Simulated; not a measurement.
# NiCa15O16, PBE +U: a self-consistent calculation at fixed positions

Program: an electronic-structure code (development build), plane waves with its own PAW datasets. The cell is a crystal's, with a point defect. It was generated, and needn't be a real material.

## Input

Lengths are in Å, energies in eV and positions fractional. Keys for the starting density, mixing and convergence are left out.

```yaml
crystal:
  lattice:
    - [-4.79800239, 4.79800239, 4.79800239]
    - [4.79800239, -4.79800239, 4.79800239]
    - [4.79800239, 4.79800239, -4.79800239]
  atoms:
    - { symbol: Ni, position: [0.0, 0.0, 0.0], spin: 2.0 }
    - { symbol: Ca, position: [0.0, 0.25, 0.75] }
    - { symbol: Ca, position: [0.0, 0.5, 0.5] }
    - { symbol: Ca, position: [0.0, 0.75, 0.25] }
    - { symbol: Ca, position: [0.25, 0.0, 0.75] }
    - { symbol: Ca, position: [0.25, 0.25, 0.5] }
    - { symbol: Ca, position: [0.25, 0.5, 0.25] }
    - { symbol: Ca, position: [0.25, 0.75, 0.0] }
    - { symbol: Ca, position: [0.5, 0.0, 0.5] }
    - { symbol: Ca, position: [0.5, 0.25, 0.25] }
    - { symbol: Ca, position: [0.5, 0.5, 0.0] }
    - { symbol: Ca, position: [0.5, 0.75, 0.75] }
    - { symbol: Ca, position: [0.75, 0.0, 0.25] }
    - { symbol: Ca, position: [0.75, 0.25, 0.0] }
    - { symbol: Ca, position: [0.75, 0.5, 0.75] }
    - { symbol: Ca, position: [0.75, 0.75, 0.5] }
    - { symbol: O, position: [0.5, 0.5, 0.5] }
    - { symbol: O, position: [0.5, 0.75, 0.25] }
    - { symbol: O, position: [0.5, 0.0, 0.0] }
    - { symbol: O, position: [0.5, 0.25, 0.75] }
    - { symbol: O, position: [0.75, 0.5, 0.25] }
    - { symbol: O, position: [0.75, 0.75, 0.0] }
    - { symbol: O, position: [0.75, 0.0, 0.75] }
    - { symbol: O, position: [0.75, 0.25, 0.5] }
    - { symbol: O, position: [0.0, 0.5, 0.0] }
    - { symbol: O, position: [0.0, 0.75, 0.75] }
    - { symbol: O, position: [0.0, 0.0, 0.5] }
    - { symbol: O, position: [0.0, 0.25, 0.25] }
    - { symbol: O, position: [0.25, 0.5, 0.75] }
    - { symbol: O, position: [0.25, 0.75, 0.5] }
    - { symbol: O, position: [0.25, 0.0, 0.25] }
    - { symbol: O, position: [0.25, 0.25, 0.0] }
kpoints:
  mp_grid: { grid: [3, 3, 3], shift: [0.5, 0.5, 0.5] }
magnetization:
  spin_polarized: true
scf:
  occupations: { method: fermi_dirac, width: 0.0347 }
hamiltonian:
  pseudopotentials: { kind: paw }
  xc: pbe
  hubbard:
    projectors: all-electron-ortho-atomic
    sites: [{ species: Ni, l: d, u_eff: 6.36 }]
basis:
  ecutwfc: 420
```

## Result

- Free energy: -42219.8998 eV per cell, -1319.3719 eV per atom (its zero depends on the PAW datasets)
- Energy extrapolated to zero smearing: -42219.8998 eV per cell
- Valence electrons: 264
- k-points at the start of the run: 4
- Spin: collinear

Electrons near each atom are the smooth valence density's integral over a sphere (radii in Å: Ni 1.38, Ca 1.40, O 0.95). The spheres may overlap, only waves up to 11 Å⁻¹ are summed, and the values aren't ionic charges. The spin moments are the program's own, from other spheres that don't overlap.

| Atom | Electrons | Spin moment, μB |
|---|---|---|
| Ni 1 | 16.76 | 1.76 |
| Ca 2 | 8.66 | 0.00 |
| Ca 3 | 8.67 | 0.00 |
| Ca 4 | 8.66 | 0.00 |
| Ca 5 | 8.66 | 0.00 |
| Ca 6 | 8.66 | 0.00 |
| Ca 7 | 8.66 | 0.00 |
| Ca 8 | 8.66 | 0.00 |
| Ca 9 | 8.67 | 0.00 |
| Ca 10 | 8.66 | 0.00 |
| Ca 11 | 8.67 | 0.00 |
| Ca 12 | 8.66 | 0.00 |
| Ca 13 | 8.66 | 0.00 |
| Ca 14 | 8.66 | 0.00 |
| Ca 15 | 8.66 | 0.00 |
| Ca 16 | 8.66 | 0.00 |
| O 17 | 5.67 | 0.00 |
| O 18 | 5.67 | 0.00 |
| O 19 | 5.67 | 0.00 |
| O 20 | 5.67 | 0.00 |
| O 21 | 5.67 | 0.00 |
| O 22 | 5.63 | 0.03 |
| O 23 | 5.63 | 0.03 |
| O 24 | 5.67 | 0.00 |
| O 25 | 5.67 | 0.00 |
| O 26 | 5.63 | 0.03 |
| O 27 | 5.67 | 0.00 |
| O 28 | 5.63 | 0.03 |
| O 29 | 5.67 | 0.00 |
| O 30 | 5.67 | 0.00 |
| O 31 | 5.63 | 0.03 |
| O 32 | 5.63 | 0.03 |

Eigenvalues of the Hubbard occupation matrices (spin up; spin down):

- Ni 1 3d: 1.00 1.00 1.00 1.00 1.00; 0.12 0.12 1.00 1.00 1.00

Long-wave Fourier components of the smooth valence density, as its integral over the cell times exp(-iG·r), in electrons:

| h k l | d, Å | Re | Im |
|---|---|---|---|
| 0 0 1 | 6.785 | 8.10 | 0.00 |
| 0 1 0 | 6.785 | 8.10 | 0.00 |
| 0 1 -1 | 6.785 | 8.10 | 0.00 |
| 1 0 0 | 6.785 | 8.10 | 0.00 |
| 1 0 -1 | 6.785 | 8.10 | 0.00 |
| 1 -1 0 | 6.785 | 8.10 | 0.00 |
| 1 1 -1 | 4.798 | 8.00 | 0.00 |
| 1 -1 1 | 4.798 | 8.00 | 0.00 |
| 1 -1 -1 | 4.798 | 8.00 | 0.00 |
| 0 1 1 | 3.918 | 8.01 | 0.00 |
| 0 1 -2 | 3.918 | 8.01 | 0.00 |
| 1 0 1 | 3.918 | 8.01 | 0.00 |
| 1 0 -2 | 3.918 | 8.01 | 0.00 |
| 1 -2 0 | 3.918 | 8.01 | 0.00 |

This state isn't known to be the ground state.
